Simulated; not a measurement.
# V4Sb2, revPBE: a self-consistent calculation at fixed positions

Program: an electronic-structure code (development build), plane waves with its own PAW datasets. The cell is a known structure type with other elements put in, at an estimated volume. It was generated, and needn't be a real material.

## Input

Lengths are in Å, energies in eV and positions fractional. Keys for the starting density, mixing and convergence are left out.

```yaml
crystal:
  lattice:
    - [3.997648, 0.0, 0.0]
    - [0.0, 3.997648, 0.0]
    - [0.0, 0.0, 6.099618]
  atoms:
    - { symbol: V, position: [0.0, 0.0, 0.0], spin: 2, spin_axis: [-0.56862, 0.70006, 0.43197] }
    - { symbol: V, position: [0.5, 0.5, 0.0], spin: 2, spin_axis: [0.42994, -0.64644, 0.63029] }
    - { symbol: V, position: [0.0, 0.5, 0.27], spin: 2, spin_axis: [-0.95396, -0.12861, 0.27097] }
    - { symbol: V, position: [0.5, 0.0, 0.73], spin: 2, spin_axis: [-0.6974, -0.67793, -0.23248] }
    - { symbol: Sb, position: [0.0, 0.5, 0.7] }
    - { symbol: Sb, position: [0.5, 0.0, 0.3] }
kpoints:
  mp_grid: { grid: [5, 5, 3], shift: [0.0, 0.0, 0.0] }
magnetization:
  noncollinear: true
  spin_orbit: false
scf:
  occupations: { method: fermi_dirac }
hamiltonian:
  pseudopotentials: { kind: paw }
  xc: revpbe
basis:
  ecutwfc: 420
```

## Result

- Free energy: -24643.5567 eV per cell, -4107.2595 eV per atom (its zero depends on the PAW datasets)
- Energy extrapolated to zero smearing: -24643.4897 eV per cell
- Valence electrons: 82
- k-points at the start of the run: 27
- Spin: spinor wavefunctions
- Total spin moment of the cell: about (0.0, 0.0, 0.0) μB

Electrons near each atom are the smooth valence density's integral over a sphere (radii in Å: V 1.40, Sb 1.40). The spheres may overlap, only waves up to 11 Å⁻¹ are summed, and the values aren't ionic charges. The spin moments are the program's own, under a smooth weight round each atom that overlaps its neighbours', so an atom can show some of a neighbour's spin and they needn't add up to the total.

| Atom | Electrons | Spin moment (x, y, z), μB |
|---|---|---|
| V 1 | 12.60 | 0.00, 0.00, 0.00 |
| V 2 | 12.60 | 0.00, 0.00, 0.00 |
| V 3 | 12.41 | -0.16, 0.31, 0.28 |
| V 4 | 12.41 | 0.16, -0.31, -0.28 |
| Sb 5 | 13.45 | 0.00, 0.00, 0.00 |
| Sb 6 | 13.45 | 0.00, 0.00, 0.00 |

Long-wave Fourier components of the smooth valence density, as its integral over the cell times exp(-iG·r), in electrons:

| h k l | d, Å | Re | Im |
|---|---|---|---|
| 0 0 1 | 6.100 | 12.3 | 0.00 |
| 0 1 1 | 3.344 | 0.00 | -0.48 |
| 0 1 -1 | 3.344 | 0.00 | 0.48 |
| 1 0 1 | 3.344 | 0.00 | 0.48 |
| 1 0 -1 | 3.344 | 0.00 | -0.48 |
| 0 0 2 | 3.050 | -13.9 | 0.00 |
| 1 1 0 | 2.827 | -16.9 | 0.00 |
| 1 -1 0 | 2.827 | -16.9 | 0.00 |
| 1 1 1 | 2.565 | 21.3 | 0.00 |
| 1 1 -1 | 2.565 | 21.3 | 0.00 |
| 1 -1 1 | 2.565 | 21.3 | 0.00 |
| 1 -1 -1 | 2.565 | 21.3 | 0.00 |
| 0 1 2 | 2.425 | 0.00 | 5.28 |
| 0 1 -2 | 2.425 | 0.00 | -5.28 |

This state isn't known to be the ground state.
